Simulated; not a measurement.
# YbPd2InBe4Sr2N4, PBE: a self-consistent calculation at fixed positions

Program: an electronic-structure code (development build), plane waves with its own PAW datasets. The cell is a stack of two films. It was generated, and needn't be a real material.

## Input

Lengths are in Å, energies in eV and positions fractional. Keys for the starting density, mixing and convergence are left out.

```yaml
crystal:
  lattice:
    - [7.457734, -0.000572, -0.013793]
    - [0.000399, -5.21169, 0.003903]
    - [-0.011137, -0.004518, 6.028437]
  atoms:
    - { symbol: Yb, position: [0.959451, 0.622296, 0.174491] }
    - { symbol: Pd, position: [0.700387, 0.137973, 0.16903] }
    - { symbol: Pd, position: [0.204501, 0.112661, 0.154963] }
    - { symbol: In, position: [0.445514, 0.628693, 0.144601] }
    - { symbol: Be, position: [0.251634, 0.982006, 0.675785] }
    - { symbol: Be, position: [0.889566, 0.136795, 0.538947] }
    - { symbol: Be, position: [0.494712, 0.984517, 0.663904] }
    - { symbol: Be, position: [0.890538, 0.846445, 0.809372] }
    - { symbol: Sr, position: [0.616329, 0.473441, 0.659263] }
    - { symbol: Sr, position: [0.135855, 0.485905, 0.650012] }
    - { symbol: "N", position: [0.710701, 0.980943, 0.682075] }
    - { symbol: "N", position: [0.373574, 0.137081, 0.475162] }
    - { symbol: "N", position: [0.05295, 0.988762, 0.667949] }
    - { symbol: "N", position: [0.386464, 0.805967, 0.868101] }
kpoints:
  mp_grid: { grid: [3, 4, 3], shift: [0.5, 0.5, 0.0] }
magnetization:
  spin_polarized: false
scf:
  occupations: { method: fermi_dirac }
  lower_state_search: "off"
hamiltonian:
  pseudopotentials: { kind: paw }
  xc: pbe
basis:
  ecutwfc: 420
```

## Result

- Free energy: -42334.9099 eV per cell, -3023.9221 eV per atom (its zero depends on the PAW datasets)
- Energy extrapolated to zero smearing: -42334.7969 eV per cell
- Valence electrons: 121
- k-points at the start of the run: 18
- Spin: not polarised

Electrons near each atom are the smooth valence density's integral over a sphere (radii in Å: Yb 1.40, Pd 1.40, In 1.40, Be 1.31, Sr 1.40, N 1.02). The spheres may overlap, only waves up to 11 Å⁻¹ are summed, and the values aren't ionic charges.

| Atom | Electrons |
|---|---|
| Yb 1 | 22.01 |
| Pd 2 | 16.99 |
| Pd 3 | 17.02 |
| In 4 | 11.62 |
| Be 5 | 3.98 |
| Be 6 | 2.73 |
| Be 7 | 3.73 |
| Be 8 | 2.94 |
| Sr 9 | 8.14 |
| Sr 10 | 8.18 |
| N 11 | 4.91 |
| N 12 | 4.79 |
| N 13 | 5.09 |
| N 14 | 4.91 |

Long-wave Fourier components of the smooth valence density, as its integral over the cell times exp(-iG·r), in electrons:

| h k l | d, Å | Re | Im |
|---|---|---|---|
| 1 0 0 | 7.458 | 6.54 | -2.20 |
| 0 0 1 | 6.028 | 16.5 | -26.7 |
| 0 1 0 | 5.212 | 2.97 | 0.12 |
| 1 0 -1 | 4.697 | 0.68 | 9.02 |
| 1 0 1 | 4.680 | 4.56 | -9.13 |
| 1 1 0 | 4.272 | -5.83 | 4.10 |
| 1 -1 0 | 4.272 | -7.23 | -9.78 |
| 0 1 1 | 3.946 | -3.38 | 8.01 |
| 0 1 -1 | 3.940 | 3.79 | 6.18 |
| 2 0 0 | 3.729 | 0.95 | -6.71 |
| 1 -1 -1 | 3.491 | 7.02 | -7.56 |
| 1 1 -1 | 3.487 | -3.54 | -13.1 |
| 1 1 1 | 3.484 | 5.16 | 6.79 |
| 1 -1 1 | 3.480 | -17.5 | 6.96 |

This state isn't known to be the ground state.
